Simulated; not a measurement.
# Se7Re4, LDA: a self-consistent calculation at fixed positions

Program: an electronic-structure code (development build), plane waves with its own PAW datasets. The cell is a crystal's, with a point defect. It was generated, and needn't be a real material.

## Input

Lengths are in Å, energies in eV and positions fractional. Keys for the starting density, mixing and convergence are left out.

```yaml
crystal:
  lattice:
    - [6.782071, 0.005143, -0.00286]
    - [-3.221665, 5.801223, 0.073784]
    - [-0.220107, -2.02452, 6.085796]
  atoms:
    - { symbol: Se, position: [0.370293, 0.515942, 0.230724] }
    - { symbol: Se, position: [0.632007, 0.539125, 0.792371] }
    - { symbol: Re, position: [0.269989, 0.284586, 0.498528] }
    - { symbol: Re, position: [0.689377, 0.71751, 0.53818] }
    - { symbol: Se, position: [0.36085, 0.019179, 0.258469] }
    - { symbol: Se, position: [0.652254, 0.040104, 0.793042] }
    - { symbol: Se, position: [0.112864, 0.006057, 0.719924] }
    - { symbol: Se, position: [0.887991, 0.023806, 0.30876] }
    - { symbol: Se, position: [0.092875, 0.465566, 0.705454] }
    - { symbol: Re, position: [0.291867, 0.742778, 0.455511] }
    - { symbol: Re, position: [0.687264, 0.211916, 0.488605] }
kpoints:
  mp_grid: { grid: [3, 3, 3], shift: [0.5, 0.5, 0.0] }
magnetization:
  spin_polarized: false
scf:
  occupations: { method: fermi_dirac }
  lower_state_search: "off"
hamiltonian:
  pseudopotentials: { kind: paw }
  xc: lda
basis:
  ecutwfc: 420
```

## Result

- Free energy: -80110.4535 eV per cell, -7282.7685 eV per atom (its zero depends on the PAW datasets)
- Energy extrapolated to zero smearing: -80110.3745 eV per cell
- Valence electrons: 172
- k-points at the start of the run: 14
- Spin: not polarised

Electrons near each atom are the smooth valence density's integral over a sphere (radii in Å: Se 1.40, Re 1.40). The spheres may overlap, only waves up to 11 Å⁻¹ are summed, and the values aren't ionic charges.

| Atom | Electrons |
|---|---|
| Se 1 | 15.75 |
| Se 2 | 15.38 |
| Re 3 | 14.20 |
| Re 4 | 14.00 |
| Se 5 | 15.74 |
| Se 6 | 15.09 |
| Se 7 | 15.11 |
| Se 8 | 15.34 |
| Se 9 | 15.29 |
| Re 10 | 14.03 |
| Re 11 | 13.98 |

Long-wave Fourier components of the smooth valence density, as its integral over the cell times exp(-iG·r), in electrons:

| h k l | d, Å | Re | Im |
|---|---|---|---|
| 0 0 1 | 6.111 | -53.4 | 12.1 |
| 1 0 0 | 5.831 | -17.5 | -8.44 |
| 1 -1 0 | 5.727 | 13.0 | 17.9 |
| 0 1 0 | 5.530 | 11.4 | -5.62 |
| 0 1 -1 | 4.909 | -4.20 | 14.9 |
| 1 0 -1 | 4.668 | 20.2 | -6.33 |
| 1 -1 1 | 4.490 | 5.16 | -7.38 |
| 1 -1 -1 | 3.924 | -7.83 | -6.07 |
| 1 0 1 | 3.878 | -20.6 | 18.0 |
| 0 1 1 | 3.593 | -2.49 | -9.13 |
| 2 -1 0 | 3.388 | 0.43 | 9.64 |
| 1 1 -1 | 3.293 | -9.59 | 12.7 |
| 1 1 0 | 3.266 | 9.14 | 3.99 |
| 1 -2 0 | 3.211 | -11.2 | -18.8 |

This state isn't known to be the ground state.
